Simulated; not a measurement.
# LuO6RhBa2, PBE: a self-consistent calculation at fixed positions

Program: an electronic-structure code (development build), plane waves with its own PAW datasets. The cell is a known structure type with other elements put in, then strained and with its atoms displaced. It was generated, and needn't be a real material.

## Input

Lengths are in Å, energies in eV and positions fractional. Keys for the starting density, mixing and convergence are left out.

```yaml
crystal:
  lattice:
    - [-0.002602, 4.199927, 4.155973]
    - [4.120542, 0.000687, 4.152685]
    - [4.140887, 4.216983, -0.019658]
  atoms:
    - { symbol: Lu, position: [0.025782, 0.012655, 0.987262] }
    - { symbol: O, position: [0.761608, 0.259925, 0.258939] }
    - { symbol: O, position: [0.297066, 0.700391, 0.253238] }
    - { symbol: O, position: [0.255091, 0.733882, 0.746117] }
    - { symbol: O, position: [0.741909, 0.249315, 0.71797] }
    - { symbol: O, position: [0.248516, 0.298244, 0.741814] }
    - { symbol: O, position: [0.720363, 0.779357, 0.235636] }
    - { symbol: Rh, position: [0.533026, 0.516168, 0.493851] }
    - { symbol: Ba, position: [0.252602, 0.234659, 0.229273] }
    - { symbol: Ba, position: [0.74775, 0.746909, 0.76746] }
kpoints:
  mp_grid: { grid: [4, 4, 4], shift: [0.5, 0.5, 0.5] }
magnetization:
  spin_polarized: false
scf:
  occupations: { method: fermi_dirac }
  lower_state_search: "off"
hamiltonian:
  pseudopotentials: { kind: paw }
  xc: pbe
basis:
  ecutwfc: 420
```

## Result

- Free energy: -36446.0851 eV per cell, -3644.6085 eV per atom (its zero depends on the PAW datasets)
- Energy extrapolated to zero smearing: -36445.9508 eV per cell
- Valence electrons: 98
- k-points at the start of the run: 32
- Spin: not polarised

Electrons near each atom are the smooth valence density's integral over a sphere (radii in Å: Lu 1.40, O 0.95, Rh 1.40, Ba 1.40). The spheres may overlap, only waves up to 11 Å⁻¹ are summed, and the values aren't ionic charges.

| Atom | Electrons |
|---|---|
| Lu 1 | 23.22 |
| O 2 | 5.65 |
| O 3 | 5.62 |
| O 4 | 5.67 |
| O 5 | 5.69 |
| O 6 | 5.65 |
| O 7 | 5.68 |
| Rh 8 | 16.98 |
| Ba 9 | 7.40 |
| Ba 10 | 7.39 |

Long-wave Fourier components of the smooth valence density, as its integral over the cell times exp(-iG·r), in electrons:

| h k l | d, Å | Re | Im |
|---|---|---|---|
| 0 0 1 | 4.835 | 7.34 | 1.05 |
| 1 0 0 | 4.808 | 4.54 | -0.54 |
| 1 1 1 | 4.804 | 0.97 | 0.07 |
| 0 1 0 | 4.803 | 4.61 | -0.40 |
| 1 0 1 | 4.208 | 32.5 | -2.56 |
| 1 1 0 | 4.164 | 31.4 | -7.79 |
| 0 1 1 | 4.132 | 32.0 | -0.80 |
| 0 1 -1 | 2.966 | 25.6 | -1.35 |
| 1 1 2 | 2.954 | 25.0 | -4.61 |
| 2 1 1 | 2.954 | 23.5 | -10.9 |
| 1 -1 0 | 2.942 | 25.2 | 3.09 |
| 1 0 -1 | 2.941 | 23.9 | -8.47 |
| 1 2 1 | 2.925 | 24.0 | -1.52 |
| 1 0 2 | 2.538 | 8.78 | 1.64 |

This state isn't known to be the ground state.
